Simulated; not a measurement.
# O2Se6Na6P2, a composed functional: a self-consistent calculation at fixed positions

Program: an electronic-structure code (development build), plane waves with its own PAW datasets. The cell is a known structure type with other elements put in, at an estimated volume. It was generated, and needn't be a real material.

## Input

Lengths are in Å, energies in eV and positions fractional. Keys for the starting density, mixing and convergence are left out.

```yaml
crystal:
  lattice:
    - [4.948717, 6.00803, 0.0]
    - [4.948717, -6.00803, 0.0]
    - [0.0, 0.0, -6.173655]
  atoms:
    - { symbol: O, position: [0.803, 0.197, 0.3886] }
    - { symbol: O, position: [0.197, 0.803, 0.8886] }
    - { symbol: Se, position: [0.6191, 0.3809, 0.7279] }
    - { symbol: Se, position: [0.3809, 0.6191, 0.2279] }
    - { symbol: Na, position: [0.315, 0.0834, 0.7505] }
    - { symbol: Na, position: [0.685, 0.9166, 0.2505] }
    - { symbol: Na, position: [0.9166, 0.685, 0.7505] }
    - { symbol: Na, position: [0.0834, 0.315, 0.2505] }
    - { symbol: Se, position: [0.6894, 0.9548, 0.7747] }
    - { symbol: Se, position: [0.3106, 0.0452, 0.2747] }
    - { symbol: Se, position: [0.0452, 0.3106, 0.7747] }
    - { symbol: Se, position: [0.9548, 0.6894, 0.2747] }
    - { symbol: P, position: [0.794, 0.206, 0.645] }
    - { symbol: P, position: [0.206, 0.794, 0.145] }
    - { symbol: Na, position: [0.3684, 0.6316, 0.7062] }
    - { symbol: Na, position: [0.6316, 0.3684, 0.2062] }
kpoints:
  mp_grid: { grid: [3, 3, 3], shift: [0.0, 0.0, 0.5] }
magnetization:
  spin_polarized: false
scf:
  occupations: { method: fermi_dirac }
  lower_state_search: "off"
hamiltonian:
  pseudopotentials: { kind: paw }
  xc: { exchange: { slater: 0.46, rpbe: 0.54 }, correlation: vwn5 }
basis:
  ecutwfc: 420
```

## Result

- Free energy: -44285.7265 eV per cell, -2767.8579 eV per atom (its zero depends on the PAW datasets)
- Energy extrapolated to zero smearing: -44285.7265 eV per cell
- Valence electrons: 172
- k-points at the start of the run: 8
- Spin: not polarised

Electrons near each atom are the smooth valence density's integral over a sphere (radii in Å: O 0.95, Se 1.40, Na 1.40, P 1.39). The spheres may overlap, only waves up to 11 Å⁻¹ are summed, and the values aren't ionic charges.

| Atom | Electrons |
|---|---|
| O 1 | 5.82 |
| O 2 | 5.82 |
| Se 3 | 15.25 |
| Se 4 | 15.25 |
| Na 5 | 8.26 |
| Na 6 | 8.26 |
| Na 7 | 8.26 |
| Na 8 | 8.26 |
| Se 9 | 15.26 |
| Se 10 | 15.26 |
| Se 11 | 15.26 |
| Se 12 | 15.26 |
| P 13 | 6.29 |
| P 14 | 6.29 |
| Na 15 | 8.23 |
| Na 16 | 8.23 |

Long-wave Fourier components of the smooth valence density, as its integral over the cell times exp(-iG·r), in electrons:

| h k l | d, Å | Re | Im |
|---|---|---|---|
| 0 1 0 | 7.639 | -1.65 | 0.00 |
| 1 0 0 | 7.639 | -1.65 | 0.00 |
| 1 -1 0 | 6.008 | -16.4 | 0.00 |
| 1 1 0 | 4.949 | 1.50 | 0.00 |
| 0 1 1 | 4.802 | 16.7 | 8.35 |
| 0 1 -1 | 4.802 | -16.7 | 8.35 |
| 1 0 1 | 4.802 | -16.7 | -8.35 |
| 1 0 -1 | 4.802 | 16.7 | -8.35 |
| 1 -1 1 | 4.306 | -8.28 | 0.68 |
| 1 -1 -1 | 4.306 | 8.28 | 0.68 |
| 0 2 0 | 3.820 | -11.1 | 0.00 |
| 2 0 0 | 3.820 | -11.1 | 0.00 |
| 1 -2 0 | 3.713 | -7.57 | 0.00 |
| 2 -1 0 | 3.713 | -7.57 | 0.00 |

This state isn't known to be the ground state.
